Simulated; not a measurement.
# H2Ga2Se4, PBE: a self-consistent calculation at fixed positions

Program: an electronic-structure code (development build), plane waves with its own PAW datasets. The cell is a known structure type with other elements put in, at an estimated volume. It was generated, and needn't be a real material.

## Input

Lengths are in Å, energies in eV and positions fractional. Keys for the starting density, mixing and convergence are left out.

```yaml
crystal:
  lattice:
    - [0.0, 5.67416, 0.0]
    - [5.67416, 0.0, 0.0]
    - [2.83708, 2.83708, -5.167827]
  atoms:
    - { symbol: H, position: [0.0, 0.0, 0.0] }
    - { symbol: H, position: [0.75, 0.25, 0.5] }
    - { symbol: Ga, position: [0.5, 0.5, 0.0] }
    - { symbol: Ga, position: [0.25, 0.75, 0.5] }
    - { symbol: Se, position: [0.375, 0.395, 0.75] }
    - { symbol: Se, position: [0.605, 0.125, 0.25] }
    - { symbol: Se, position: [0.875, 0.855, 0.75] }
    - { symbol: Se, position: [0.145, 0.625, 0.25] }
kpoints:
  mp_grid: { grid: [4, 4, 4], shift: [0.0, 0.0, 0.5] }
magnetization:
  spin_polarized: false
scf:
  occupations: { method: gaussian, width: 0.269 }
  lower_state_search: "off"
hamiltonian:
  pseudopotentials: { kind: paw }
  xc: pbe
basis:
  ecutwfc: 420
```

## Result

- Free energy: -29473.3508 eV per cell, -3684.1689 eV per atom (its zero depends on the PAW datasets)
- Energy extrapolated to zero smearing: -29473.3504 eV per cell
- Valence electrons: 92
- k-points at the start of the run: 11
- Spin: not polarised

Electrons near each atom are the smooth valence density's integral over a sphere (radii in Å: H 0.66, Ga 1.40, Se 1.40). The spheres may overlap, only waves up to 11 Å⁻¹ are summed, and the values aren't ionic charges.

| Atom | Electrons |
|---|---|
| H 1 | 0.40 |
| H 2 | 0.40 |
| Ga 3 | 12.44 |
| Ga 4 | 12.44 |
| Se 5 | 15.06 |
| Se 6 | 15.06 |
| Se 7 | 15.06 |
| Se 8 | 15.06 |

Long-wave Fourier components of the smooth valence density, as its integral over the cell times exp(-iG·r), in electrons:

| h k l | d, Å | Re | Im |
|---|---|---|---|
| 0 1 0 | 4.974 | -12.6 | 12.6 |
| 0 1 1 | 4.974 | -12.6 | -12.6 |
| 1 0 0 | 4.974 | -12.6 | -12.6 |
| 1 0 1 | 4.974 | -12.6 | 12.6 |
| 1 1 0 | 3.169 | 19.8 | 44.7 |
| 1 1 2 | 3.169 | 19.8 | -44.7 |
| 1 -1 1 | 3.169 | 19.8 | 44.7 |
| 1 -1 -1 | 3.169 | 19.8 | -44.7 |
| 0 1 2 | 2.945 | -6.44 | 6.44 |
| 0 1 -1 | 2.945 | -6.44 | -6.44 |
| 1 0 2 | 2.945 | -6.44 | -6.44 |
| 1 0 -1 | 2.945 | -6.44 | 6.44 |
| 0 2 1 | 2.837 | -22.7 | 0.00 |
| 2 0 1 | 2.837 | -22.7 | 0.00 |

This state isn't known to be the ground state.
